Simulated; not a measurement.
# Ni3La, PBEsol with spin-orbit coupling: a self-consistent calculation at fixed positions

Program: an electronic-structure code (development build), plane waves with its own PAW datasets. The cell is a known structure type with other elements put in, at an estimated volume. It was generated, and needn't be a real material.

## Input

Lengths are in Å, energies in eV and positions fractional. Keys for the starting density, mixing and convergence are left out.

```yaml
crystal:
  lattice:
    - [0.0, 3.531077, 3.531077]
    - [3.531077, 0.0, 3.531077]
    - [3.531077, 3.531077, 0.0]
  atoms:
    - { symbol: Ni, position: [0.5, 0.5, 0.5] }
    - { symbol: La, position: [0.0, 0.0, 0.0] }
    - { symbol: Ni, position: [0.25, 0.25, 0.25] }
    - { symbol: Ni, position: [0.75, 0.75, 0.75] }
kpoints:
  mp_grid: { grid: [5, 5, 5], shift: [0.0, 0.0, 0.0] }
magnetization:
  noncollinear: true
  spin_orbit: true
scf:
  occupations: { method: gaussian, width: 0.0436 }
hamiltonian:
  pseudopotentials: { kind: paw_fr }
  xc: pbesol
basis:
  ecutwfc: 420
```

## Result

- Free energy: -23579.7301 eV per cell, -5894.9325 eV per atom (its zero depends on the PAW datasets)
- Energy extrapolated to zero smearing: -23579.7246 eV per cell
- Valence electrons: 65
- k-points at the start of the run: 10
- Spin: spinor wavefunctions, with every site's spin moment under 0.01 μB

Electrons near each atom are the smooth valence density's integral over a sphere (radii in Å: Ni 1.38, La 1.40). The spheres may overlap, only waves up to 11 Å⁻¹ are summed, and the values aren't ionic charges.

| Atom | Electrons |
|---|---|
| Ni 1 | 17.11 |
| La 2 | 8.25 |
| Ni 3 | 17.24 |
| Ni 4 | 17.24 |

Long-wave Fourier components of the smooth valence density, as the integral over the cell of the density times exp(-iG·r), in electrons:

| h k l | d, Å | Re | Im |
|---|---|---|---|
| 0 0 1 | 4.077 | -9.28 | 0.00 |
| 0 1 0 | 4.077 | -9.28 | 0.00 |
| 1 0 0 | 4.077 | -9.28 | 0.00 |
| 1 1 1 | 4.077 | -9.28 | 0.00 |
| 0 1 1 | 3.531 | -9.53 | 0.00 |
| 1 0 1 | 3.531 | -9.53 | 0.00 |
| 1 1 0 | 3.531 | -9.53 | 0.00 |
| 1 -1 0 | 2.497 | 39.6 | 0.00 |
| 0 1 -1 | 2.497 | 39.6 | 0.00 |
| 1 0 -1 | 2.497 | 39.6 | 0.00 |
| 1 2 1 | 2.497 | 39.6 | 0.00 |
| 2 1 1 | 2.497 | 39.6 | 0.00 |
| 1 1 2 | 2.497 | 39.6 | 0.00 |
| 0 2 1 | 2.129 | -9.20 | 0.00 |

This state isn't known to be the ground state.
